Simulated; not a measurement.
# As4MnGa2, revPBE with spin-orbit coupling: a self-consistent calculation at fixed positions

Program: an electronic-structure code (development build), plane waves with its own PAW datasets. The cell is a known structure type with other elements put in, at an estimated volume. It was generated, and needn't be a real material.

## Input

Lengths are in Å, energies in eV and positions fractional. Keys for the starting density, mixing and convergence are left out.

```yaml
crystal:
  lattice:
    - [0.0, 5.456539, 0.0]
    - [5.456539, 0.0, 0.0]
    - [2.72827, 2.72827, -5.171984]
  atoms:
    - { symbol: As, position: [0.382, 0.361, 0.766] }
    - { symbol: As, position: [0.639, 0.148, 0.234] }
    - { symbol: As, position: [0.852, 0.873, 0.766] }
    - { symbol: As, position: [0.127, 0.618, 0.234] }
    - { symbol: Mn, position: [0.25, 0.75, 0.5] }
    - { symbol: Ga, position: [0.75, 0.25, 0.5] }
    - { symbol: Ga, position: [0.0, 0.0, 0.0] }
kpoints:
  mp_grid: { grid: [4, 4, 4], shift: [0.0, 0.0, 0.0] }
magnetization:
  noncollinear: true
  spin_orbit: true
scf:
  occupations: { method: fermi_dirac }
hamiltonian:
  pseudopotentials: { kind: paw_fr }
  xc: revpbe
basis:
  ecutwfc: 420
```

## Result

- Free energy: -30915.4943 eV per cell, -4416.4992 eV per atom (its zero depends on the PAW datasets)
- Energy extrapolated to zero smearing: -30915.4135 eV per cell
- Valence electrons: 101
- k-points at the start of the run: 14
- Spin: spinor wavefunctions, with every site's spin moment under 0.01 μB

Electrons near each atom are the smooth valence density's integral over a sphere (radii in Å: As 1.40, Mn 1.40, Ga 1.40). The spheres may overlap, only waves up to 11 Å⁻¹ are summed, and the values aren't ionic charges.

| Atom | Electrons |
|---|---|
| As 1 | 14.16 |
| As 2 | 14.16 |
| As 3 | 14.16 |
| As 4 | 14.16 |
| Mn 5 | 14.43 |
| Ga 6 | 12.59 |
| Ga 7 | 12.58 |

Long-wave Fourier components of the smooth valence density, as its integral over the cell times exp(-iG·r), in electrons:

| h k l | d, Å | Re | Im |
|---|---|---|---|
| 0 0 1 | 5.172 | -7.87 | 0.00 |
| 0 1 0 | 4.826 | 9.94 | -0.45 |
| 0 1 1 | 4.826 | 9.94 | 0.45 |
| 1 0 0 | 4.826 | 9.94 | 0.45 |
| 1 0 1 | 4.826 | 9.94 | -0.45 |
| 1 1 1 | 3.858 | -11.9 | 0.00 |
| 1 -1 0 | 3.858 | -11.9 | 0.00 |
| 1 1 0 | 3.093 | 29.0 | 40.6 |
| 1 1 2 | 3.093 | 29.0 | -40.6 |
| 1 -1 1 | 3.093 | 29.0 | 40.6 |
| 1 -1 -1 | 3.093 | 29.0 | -40.6 |
| 0 1 2 | 2.915 | 9.57 | 3.32 |
| 0 1 -1 | 2.915 | 9.57 | -3.32 |
| 1 0 2 | 2.915 | 9.57 | -3.32 |

A later search on this cell and these settings reached a state 89 meV per atom lower, so the state above isn't the ground state.
